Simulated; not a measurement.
# Cu8Si8Ca4, a composed functional: a self-consistent calculation at fixed positions

Program: an electronic-structure code (development build), plane waves with its own PAW datasets. The cell is a crystal's, with a point defect. It was generated, and needn't be a real material.

## Input

Lengths are in Å, energies in eV and positions fractional. Keys for the starting density, mixing and convergence are left out.

```yaml
crystal:
  lattice:
    - [-1.937112, 2.106335, 5.038418]
    - [7.769521, 0.129829, -0.043937]
    - [0.129829, 8.168089, 0.156381]
  atoms:
    - { symbol: Cu, position: [0.743728, 0.149131, 0.332958] }
    - { symbol: Si, position: [0.776479, 0.695673, 0.315118] }
    - { symbol: Si, position: [0.775511, 0.187735, 0.815754] }
    - { symbol: Si, position: [0.766462, 0.691439, 0.807253] }
    - { symbol: Si, position: [0.274572, 0.324624, 0.169235] }
    - { symbol: Si, position: [0.2165, 0.820982, 0.198518] }
    - { symbol: Si, position: [0.22923, 0.315702, 0.679603] }
    - { symbol: Si, position: [0.215571, 0.788825, 0.701142] }
    - { symbol: Ca, position: [0.03752, 0.995745, 0.986741] }
    - { symbol: Ca, position: [0.025016, 0.522237, 0.990277] }
    - { symbol: Ca, position: [0.00359, 0.001219, 0.483515] }
    - { symbol: Ca, position: [0.005491, 0.516223, 0.503773] }
    - { symbol: Cu, position: [0.500784, 0.11244, 0.611473] }
    - { symbol: Cu, position: [0.486634, 0.612163, 0.636216] }
    - { symbol: Cu, position: [0.465561, 0.105461, 0.133702] }
    - { symbol: Cu, position: [0.532116, 0.646357, 0.133684] }
    - { symbol: Si, position: [0.502007, 0.381527, 0.861667] }
    - { symbol: Cu, position: [0.495548, 0.864777, 0.8908] }
    - { symbol: Cu, position: [0.486128, 0.393912, 0.370619] }
    - { symbol: Cu, position: [0.503386, 0.857395, 0.367784] }
kpoints:
  mp_grid: { grid: [4, 3, 3], shift: [0.5, 0.0, 0.5] }
magnetization:
  spin_polarized: false
scf:
  occupations: { method: fermi_dirac, width: 0.0791 }
  lower_state_search: "off"
hamiltonian:
  pseudopotentials: { kind: paw }
  xc: { exchange: r2scan, correlation: pbesol }
basis:
  ecutwfc: 500
```

## Result

- Free energy: -65522.6911 eV per cell, -3276.1346 eV per atom (its zero depends on the PAW datasets)
- Energy extrapolated to zero smearing: -65522.6379 eV per cell
- Valence electrons: 224
- k-points at the start of the run: 18
- Spin: not polarised

Electrons near each atom are the smooth valence density's integral over a sphere (radii in Å: Cu 1.40, Si 1.40, Ca 1.40). The spheres may overlap, only waves up to 11 Å⁻¹ are summed, and the values aren't ionic charges.

| Atom | Electrons |
|---|---|
| Cu 1 | 18.86 |
| Si 2 | 3.86 |
| Si 3 | 3.58 |
| Si 4 | 3.81 |
| Si 5 | 3.63 |
| Si 6 | 3.98 |
| Si 7 | 3.79 |
| Si 8 | 3.73 |
| Ca 9 | 8.57 |
| Ca 10 | 8.53 |
| Ca 11 | 8.58 |
| Ca 12 | 8.55 |
| Cu 13 | 18.79 |
| Cu 14 | 18.96 |
| Cu 15 | 18.95 |
| Cu 16 | 18.87 |
| Si 17 | 3.65 |
| Cu 18 | 18.82 |
| Cu 19 | 18.79 |
| Cu 20 | 18.94 |

Long-wave Fourier components of the smooth valence density, as its integral over the cell times exp(-iG·r), in electrons:

| h k l | d, Å | Re | Im |
|---|---|---|---|
| 0 0 1 | 7.452 | -17.7 | -26.2 |
| 0 1 0 | 7.207 | 19.2 | 8.66 |
| 0 1 1 | 5.720 | -7.79 | 11.3 |
| 1 0 1 | 5.255 | 23.2 | 6.02 |
| 1 -1 0 | 5.080 | -16.7 | 19.5 |
| 1 0 0 | 4.985 | -89.1 | 7.89 |
| 1 -1 1 | 4.913 | -1.73 | -1.06 |
| 0 1 -1 | 4.769 | 19.2 | 21.8 |
| 1 0 2 | 3.829 | 5.10 | 6.31 |
| 1 1 1 | 3.793 | -8.65 | -28.6 |
| 0 0 2 | 3.726 | 6.75 | 1.47 |
| 1 -1 -1 | 3.725 | -0.70 | -0.18 |
| 1 -2 0 | 3.633 | -1.58 | -19.4 |
| 0 2 0 | 3.604 | 15.2 | -30.1 |

This state isn't known to be the ground state.
